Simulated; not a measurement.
# As4BrO6K, RPBE: a self-consistent calculation at fixed positions

Program: an electronic-structure code (development build), plane waves with its own PAW datasets. The cell is a known structure type with other elements put in, at an estimated volume, with no exact symmetry. It was generated, and needn't be a real material.

## Input

Lengths are in Å, energies in eV and positions fractional. Keys for the starting density, mixing and convergence are left out.

```yaml
crystal:
  lattice:
    - [2.66641329, 4.54129976, -0.00896535]
    - [-2.6341539, 4.52267445, -0.01998077]
    - [0.01878407, -0.02849959, 9.17388434]
  atoms:
    - { symbol: As, position: [0.335867, 0.33039, 0.210712] }
    - { symbol: As, position: [0.682146, 0.666554, 0.202746] }
    - { symbol: As, position: [0.353638, 0.335425, 0.791387] }
    - { symbol: As, position: [0.664984, 0.671458, 0.792104] }
    - { symbol: Br, position: [0.006731, 0.989556, 0.000768] }
    - { symbol: O, position: [0.50641, 0.500258, 0.320863] }
    - { symbol: O, position: [0.495847, 0.002064, 0.321291] }
    - { symbol: O, position: [0.990494, 0.507885, 0.317285] }
    - { symbol: O, position: [0.017141, 0.485617, 0.680598] }
    - { symbol: O, position: [0.502309, 0.993097, 0.69285] }
    - { symbol: O, position: [0.483835, 0.514189, 0.682485] }
    - { symbol: K, position: [0.994932, 0.012328, 0.494077] }
kpoints:
  mp_grid: { grid: [4, 4, 2], shift: [0.0, 0.0, 0.5] }
magnetization:
  spin_polarized: false
scf:
  occupations: { method: fermi_dirac, width: 0.0811 }
  lower_state_search: "off"
hamiltonian:
  pseudopotentials: { kind: paw }
  xc: rpbe
basis:
  ecutwfc: 420
```

## Result

- Free energy: -27195.2540 eV per cell, -2266.2712 eV per atom (its zero depends on the PAW datasets)
- Energy extrapolated to zero smearing: -27195.2540 eV per cell
- Valence electrons: 112
- k-points at the start of the run: 16
- Spin: not polarised

Electrons near each atom are the smooth valence density's integral over a sphere (radii in Å: As 1.40, Br 1.40, O 0.95, K 1.40). The spheres may overlap, only waves up to 11 Å⁻¹ are summed, and the values aren't ionic charges.

| Atom | Electrons |
|---|---|
| As 1 | 14.84 |
| As 2 | 14.82 |
| As 3 | 15.18 |
| As 4 | 14.98 |
| Br 5 | 6.05 |
| O 6 | 5.71 |
| O 7 | 5.74 |
| O 8 | 5.78 |
| O 9 | 5.70 |
| O 10 | 5.85 |
| O 11 | 5.83 |
| K 12 | 7.79 |

Long-wave Fourier components of the smooth valence density, as its integral over the cell times exp(-iG·r), in electrons:

| h k l | d, Å | Re | Im |
|---|---|---|---|
| 0 0 1 | 9.174 | -1.25 | -0.04 |
| 1 0 0 | 4.590 | -23.9 | 0.76 |
| 0 0 2 | 4.587 | -50.9 | 0.82 |
| 0 1 0 | 4.561 | -23.0 | 0.36 |
| 1 1 0 | 4.532 | -23.0 | 0.95 |
| 1 0 1 | 4.105 | -3.12 | -1.81 |
| 1 0 -1 | 4.104 | -5.11 | 3.35 |
| 0 1 -1 | 4.095 | -2.92 | 1.31 |
| 0 1 1 | 4.073 | -3.94 | 1.02 |
| 1 1 -1 | 4.073 | -3.63 | -1.31 |
| 1 1 1 | 4.053 | -4.48 | 2.13 |
| 0 1 -2 | 3.245 | 31.2 | -1.08 |
| 1 0 2 | 3.245 | 32.7 | -1.44 |
| 1 0 -2 | 3.244 | 33.5 | 1.22 |

This state isn't known to be the ground state.
